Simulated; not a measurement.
# Si2V6, a composed functional: a self-consistent calculation at fixed positions

Program: an electronic-structure code (development build), plane waves with its own PAW datasets. The cell is a known structure type with other elements put in, then strained and with its atoms displaced. It was generated, and needn't be a real material.

## Input

Lengths are in Å, energies in eV and positions fractional. Keys for the starting density, mixing and convergence are left out.

```yaml
crystal:
  lattice:
    - [4.832411, 0.070185, -0.072958]
    - [0.070185, 4.821633, 0.125169]
    - [-0.072958, 0.125169, 4.778808]
  atoms:
    - { symbol: Si, position: [0.005739, 0.986003, 0.016573] }
    - { symbol: Si, position: [0.479338, 0.500887, 0.511687] }
    - { symbol: V, position: [0.265868, 0.015774, 0.501867] }
    - { symbol: V, position: [0.511558, 0.740271, 0.001657] }
    - { symbol: V, position: [0.75234, 0.005064, 0.501828] }
    - { symbol: V, position: [0.497923, 0.24361, 0.023049] }
    - { symbol: V, position: [0.991968, 0.491675, 0.735248] }
    - { symbol: V, position: [0.974085, 0.499582, 0.248065] }
kpoints:
  mp_grid: { grid: [2, 2, 2], shift: [0, 0, 0] }
magnetization:
  spin_polarized: false
scf:
  occupations: { method: fermi_dirac, width: 0.0269 }
hamiltonian:
  pseudopotentials: { kind: paw }
  xc:
    exchange: pbe
    correlation: pbe
    exx: { coeff: 0.163, omega: 0.175 }
basis:
  ecutwfc: 420
```

## Result

The hybrid ran on the mesh above. Its free energy and density were then corrected to a 4×4×4 mesh, by adding the change that a PBE run showed between the two meshes.

- Free energy: -18744.0302 eV per cell, -2343.0038 eV per atom (its zero depends on the PAW datasets)
- Valence electrons: 86
- k-points at the start of the run: 8
- Spin: not polarised

Electrons near each atom are the smooth valence density's integral over a sphere (radii in Å: Si 1.40, V 1.40). The spheres may overlap, only waves up to 11 Å⁻¹ are summed, and the values aren't ionic charges.

| Atom | Electrons |
|---|---|
| Si 1 | 3.61 |
| Si 2 | 3.65 |
| V 3 | 12.43 |
| V 4 | 12.41 |
| V 5 | 12.41 |
| V 6 | 12.41 |
| V 7 | 12.40 |
| V 8 | 12.46 |

Long-wave Fourier components of the smooth valence density, as its integral over the cell times exp(-iG·r), in electrons:

| h k l | d, Å | Re | Im |
|---|---|---|---|
| 1 0 0 | 4.829 | -1.04 | 2.58 |
| 0 1 0 | 4.815 | -0.29 | -1.79 |
| 0 0 1 | 4.772 | -1.00 | -1.55 |
| 0 1 1 | 3.483 | -15.5 | 1.43 |
| 1 1 0 | 3.462 | -17.2 | -2.04 |
| 1 0 -1 | 3.449 | -16.2 | -0.56 |
| 1 -1 0 | 3.359 | -14.3 | -1.50 |
| 1 0 1 | 3.342 | -14.0 | 1.83 |
| 0 1 -1 | 3.303 | -13.8 | 1.50 |
| 1 -1 -1 | 2.826 | 4.08 | -0.19 |
| 1 1 1 | 2.823 | 1.93 | -0.26 |
| 1 1 -1 | 2.782 | 0.79 | -0.24 |
| 1 -1 1 | 2.674 | -0.70 | -0.29 |
| 2 0 0 | 2.414 | 14.5 | 3.73 |

This state isn't known to be the ground state.
